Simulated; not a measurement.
# Sn2K2Au2, a composed functional +U: a self-consistent calculation at fixed positions

Program: an electronic-structure code (development build), plane waves with its own PAW datasets. The cell is a known structure type with other elements put in, at an estimated volume. It was generated, and needn't be a real material.

## Input

Lengths are in Å, energies in eV and positions fractional. Keys for the starting density, mixing and convergence are left out.

```yaml
crystal:
  lattice:
    - [2.458679, 4.258556, 0.0]
    - [-2.458679, 4.258556, 0.0]
    - [0.0, 0.0, 7.820885]
  atoms:
    - { symbol: Sn, position: [0.6667, 0.6666, 0.47249] }
    - { symbol: Sn, position: [0.3334, 0.3333, 0.97249] }
    - { symbol: K, position: [0.0, 0.0, 0.2498] }
    - { symbol: K, position: [0.0, 0.0, 0.7498] }
    - { symbol: Au, position: [0.6667, 0.6666, 0.07] }
    - { symbol: Au, position: [0.3334, 0.3333, 0.57] }
kpoints:
  mp_grid: { grid: [4, 4, 3], shift: [0.0, 0.0, 0.5] }
magnetization:
  spin_polarized: false
scf:
  occupations: { method: fermi_dirac }
  lower_state_search: "off"
hamiltonian:
  pseudopotentials: { kind: paw }
  xc:
    exchange: { pbe: { weight: 1.0, kappa: 0.998, mu: 0.153 } }
    correlation: lda
  hubbard:
    projectors: all-electron-ortho-atomic
    sites: [{ species: Au, l: d, u_eff: 5.32 }]
basis:
  ecutwfc: 420
```

## Result

- Free energy: -41408.4450 eV per cell, -6901.4075 eV per atom (its zero depends on the PAW datasets)
- Energy extrapolated to zero smearing: -41408.3501 eV per cell
- Valence electrons: 84
- k-points at the start of the run: 17
- Spin: not polarised

Electrons near each atom are the smooth valence density's integral over a sphere (radii in Å: Sn 1.40, K 1.40, Au 1.40). The spheres may overlap, only waves up to 11 Å⁻¹ are summed, and the values aren't ionic charges.

| Atom | Electrons |
|---|---|
| Sn 1 | 12.17 |
| Sn 2 | 12.17 |
| K 3 | 7.93 |
| K 4 | 7.93 |
| Au 5 | 17.88 |
| Au 6 | 17.88 |

Eigenvalues of the Hubbard occupation matrices (for one spin):

- Au 5 5d: 0.98 0.98 0.98 0.99 0.99
- Au 6 5d: 0.98 0.98 0.98 0.99 0.99

Long-wave Fourier components of the smooth valence density, as its integral over the cell times exp(-iG·r), in electrons:

| h k l | d, Å | Re | Im |
|---|---|---|---|
| 0 1 0 | 4.259 | -12.3 | -0.01 |
| 1 0 0 | 4.259 | -12.3 | 0.01 |
| 1 1 0 | 4.259 | -12.3 | 0.00 |
| 0 0 2 | 3.910 | 24.4 | -15.3 |
| 0 1 1 | 3.740 | 13.1 | 5.39 |
| 0 1 -1 | 3.740 | -13.1 | 5.38 |
| 1 0 1 | 3.740 | 13.1 | 5.38 |
| 1 0 -1 | 3.740 | -13.1 | 5.39 |
| 1 1 1 | 3.740 | -13.1 | -5.39 |
| 1 1 -1 | 3.740 | 13.1 | -5.39 |
| 0 1 2 | 2.880 | -24.4 | 6.03 |
| 0 1 -2 | 2.880 | -24.3 | -6.04 |
| 1 0 2 | 2.880 | -24.3 | 6.04 |
| 1 0 -2 | 2.880 | -24.4 | -6.03 |

This state isn't known to be the ground state.
